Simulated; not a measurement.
# Rh3TiAgTb, PBE: a self-consistent calculation at fixed positions

Program: an electronic-structure code (development build), plane waves with its own PAW datasets. The cell is a stack of two films. It was generated, and needn't be a real material.

## Input

Lengths are in Å, energies in eV and positions fractional. Keys for the starting density, mixing and convergence are left out.

```yaml
crystal:
  lattice:
    - [3.698369, -0.012351, -0.043271]
    - [0.012351, -3.693386, -0.022299]
    - [-0.094788, 0.048846, 8.053649]
  atoms:
    - { symbol: Rh, position: [0.436608, 0.474212, 0.12684] }
    - { symbol: Rh, position: [0.419193, 0.980193, 0.36103] }
    - { symbol: Rh, position: [0.931972, 0.474193, 0.365782] }
    - { symbol: Ti, position: [0.920226, 0.975642, 0.123604] }
    - { symbol: Ag, position: [0.043588, 0.702595, 0.610898] }
    - { symbol: Tb, position: [0.552639, 0.189141, 0.825335] }
kpoints:
  mp_grid: { grid: [5, 5, 3], shift: [0.5, 0.0, 0.5] }
magnetization:
  spin_polarized: false
scf:
  occupations: { method: fermi_dirac }
  lower_state_search: "off"
hamiltonian:
  pseudopotentials: { kind: paw }
  xc: pbe
basis:
  ecutwfc: 420
```

## Result

- Free energy: -39236.5697 eV per cell, -6539.4283 eV per atom (its zero depends on the PAW datasets)
- Energy extrapolated to zero smearing: -39236.0864 eV per cell
- Valence electrons: 101
- k-points at the start of the run: 38
- Spin: not polarised

Electrons near each atom are the smooth valence density's integral over a sphere (radii in Å: Rh 1.40, Ti 1.40, Ag 1.40, Tb 1.40). The spheres may overlap, only waves up to 11 Å⁻¹ are summed, and the values aren't ionic charges.

| Atom | Electrons |
|---|---|
| Rh 1 | 16.53 |
| Rh 2 | 16.43 |
| Rh 3 | 16.74 |
| Ti 4 | 11.13 |
| Ag 5 | 18.44 |
| Tb 6 | 16.93 |

Long-wave Fourier components of the smooth valence density, as its integral over the cell times exp(-iG·r), in electrons:

| h k l | d, Å | Re | Im |
|---|---|---|---|
| 0 0 1 | 8.052 | -7.49 | -16.1 |
| 0 0 2 | 4.026 | -9.43 | 0.50 |
| 1 0 0 | 3.697 | -2.46 | -1.20 |
| 0 1 0 | 3.693 | -3.13 | 0.13 |
| 1 0 -1 | 3.390 | -16.1 | 4.15 |
| 0 1 -1 | 3.372 | 1.67 | -19.5 |
| 0 1 1 | 3.342 | 4.12 | -11.4 |
| 1 0 1 | 3.331 | -21.1 | 5.16 |
| 1 0 -2 | 2.756 | 14.5 | 13.7 |
| 0 1 -2 | 2.738 | -22.3 | -1.89 |
| 0 1 2 | 2.705 | 15.5 | 17.2 |
| 1 0 2 | 2.692 | 2.70 | -17.6 |
| 0 0 3 | 2.684 | -0.01 | -13.2 |
| 1 1 0 | 2.622 | -3.18 | 19.8 |

This state isn't known to be the ground state.
